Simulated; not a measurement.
# HfPd3, PBE: a self-consistent calculation at fixed positions

Program: an electronic-structure code (development build), plane waves with its own PAW datasets. The cell is a crystal's, with a point defect. It was generated, and needn't be a real material.

## Input

Lengths are in Å, energies in eV and positions fractional. Keys for the starting density, mixing and convergence are left out.

```yaml
crystal:
  lattice:
    - [4.067395, 0.034971, -0.033482]
    - [0.034971, 4.05957, 0.099829]
    - [-0.033482, 0.099829, 3.984215]
  atoms:
    - { symbol: Hf, position: [0.035863, 0.024594, 0.998925] }
    - { symbol: Pd, position: [0.890967, 0.464184, 0.536146] }
    - { symbol: Pd, position: [0.572098, 0.005165, 0.455702] }
    - { symbol: Pd, position: [0.542294, 0.497206, 0.081555] }
kpoints:
  mp_grid: { grid: [5, 5, 5], shift: [0.0, 0.0, 0.0] }
magnetization:
  spin_polarized: false
scf:
  occupations: { method: gaussian, width: 0.0197 }
  lower_state_search: "off"
hamiltonian:
  pseudopotentials: { kind: paw }
  xc: pbe
basis:
  ecutwfc: 420
```

## Result

- Free energy: -36639.9467 eV per cell, -9159.9867 eV per atom (its zero depends on the PAW datasets)
- Energy extrapolated to zero smearing: -36639.9465 eV per cell
- Valence electrons: 80
- k-points at the start of the run: 63
- Spin: not polarised

Electrons near each atom are the smooth valence density's integral over a sphere (radii in Å: Hf 1.40, Pd 1.40). The spheres may overlap, only waves up to 11 Å⁻¹ are summed, and the values aren't ionic charges.

| Atom | Electrons |
|---|---|
| Hf 1 | 23.98 |
| Pd 2 | 17.85 |
| Pd 3 | 17.77 |
| Pd 4 | 17.72 |

Long-wave Fourier components of the smooth valence density, as its integral over the cell times exp(-iG·r), in electrons:

| h k l | d, Å | Re | Im |
|---|---|---|---|
| 1 0 0 | 4.066 | 4.55 | 14.2 |
| 0 1 0 | 4.055 | 6.39 | -7.01 |
| 0 0 1 | 3.980 | 5.39 | -7.37 |
| 0 1 1 | 2.914 | 7.17 | 0.04 |
| 1 1 0 | 2.897 | 9.75 | -12.7 |
| 1 0 -1 | 2.869 | 6.96 | -22.9 |
| 1 -1 0 | 2.846 | 7.21 | -4.58 |
| 1 0 1 | 2.820 | 9.28 | -2.58 |
| 0 1 -1 | 2.772 | 6.22 | 0.02 |
| 1 1 1 | 2.369 | 36.3 | -7.70 |
| 1 -1 -1 | 2.369 | 37.6 | 0.85 |
| 1 1 -1 | 2.317 | 32.0 | -1.07 |
| 1 -1 1 | 2.265 | 37.1 | -6.39 |
| 2 0 0 | 2.033 | 23.7 | -7.75 |

This state isn't known to be the ground state.
